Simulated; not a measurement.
# Rh3NdB, PBE +U: a self-consistent calculation at fixed positions

Program: an electronic-structure code (development build), plane waves with its own PAW datasets. The cell matches entry 1511263 of the Crystallography Open Database, at 1.012 times its volume per atom.

## Input

Lengths are in Å, energies in eV and positions fractional. Keys for the starting density, mixing and convergence are left out.

```yaml
crystal:
  lattice:
    - [4.22651582, 0.0, 0.0]
    - [0.0, 4.22651582, 0.0]
    - [0.0, 0.0, 4.22651582]
  atoms:
    - { symbol: Rh, position: [0.0, 0.5, 0.5], spin: 1.0 }
    - { symbol: Rh, position: [0.5, 0.0, 0.5], spin: 1.0 }
    - { symbol: Rh, position: [0.5, 0.5, 0.0], spin: 1.0 }
    - { symbol: Nd, position: [0.0, 0.0, 0.0], spin: 3.0 }
    - { symbol: B, position: [0.5, 0.5, 0.5] }
kpoints:
  mp_grid: { grid: [4, 4, 4], shift: [0.0, 0.0, 0.0] }
magnetization:
  spin_polarized: true
scf:
  occupations: { method: fermi_dirac, width: 0.1126 }
hamiltonian:
  pseudopotentials: { kind: paw }
  xc: pbe
  hubbard:
    projectors: all-electron-ortho-atomic
    sites:
      - { species: Nd, l: f, u_eff: 7.39 }
      - { species: Rh, l: d, u_eff: 1.67 }
basis:
  ecutwfc: 420
```

## Result

- Free energy: -26694.8265 eV per cell, -5338.9653 eV per atom (its zero depends on the PAW datasets)
- Energy extrapolated to zero smearing: -26694.7749 eV per cell
- Valence electrons: 68
- k-points at the start of the run: 36 (the crystal's symmetry wasn't imposed)
- Spin: collinear
- Total spin moment of the cell: about 2.9 μB

Electrons near each atom are the smooth valence density's integral over a sphere (radii in Å: Rh 1.40, Nd 1.40, B 1.15). The spheres may overlap, only waves up to 11 Å⁻¹ are summed, and the values aren't ionic charges. The spin moments are the program's own, from other spheres that don't overlap.

| Atom | Electrons | Spin moment, μB |
|---|---|---|
| Rh 1 | 16.48 | -0.05 |
| Rh 2 | 16.48 | -0.05 |
| Rh 3 | 16.48 | -0.05 |
| Nd 4 | 11.57 | 3.00 |
| B 5 | 3.31 | 0.00 |

Long-wave Fourier components of the smooth valence density, as its integral over the cell times exp(-iG·r), in electrons:

| h k l | d, Å | Re | Im |
|---|---|---|---|
| 0 0 1 | 4.226 | -6.17 | 0.00 |
| 0 1 0 | 4.226 | -6.17 | 0.00 |
| 1 0 0 | 4.226 | -6.17 | 0.00 |
| 0 1 1 | 2.989 | -2.96 | 0.00 |
| 0 1 -1 | 2.989 | -2.96 | 0.00 |
| 1 0 1 | 2.989 | -2.96 | 0.00 |
| 1 0 -1 | 2.989 | -2.96 | 0.00 |
| 1 1 0 | 2.989 | -2.96 | 0.00 |
| 1 -1 0 | 2.989 | -2.96 | 0.00 |
| 1 1 1 | 2.440 | 30.0 | 0.00 |
| 1 1 -1 | 2.440 | 30.0 | 0.00 |
| 1 -1 1 | 2.440 | 30.0 | 0.00 |
| 1 -1 -1 | 2.440 | 30.0 | 0.00 |
| 0 0 2 | 2.113 | 25.8 | 0.00 |

This state isn't known to be the ground state. An open f shell has many self-consistent states, and a run often ends in a higher one.
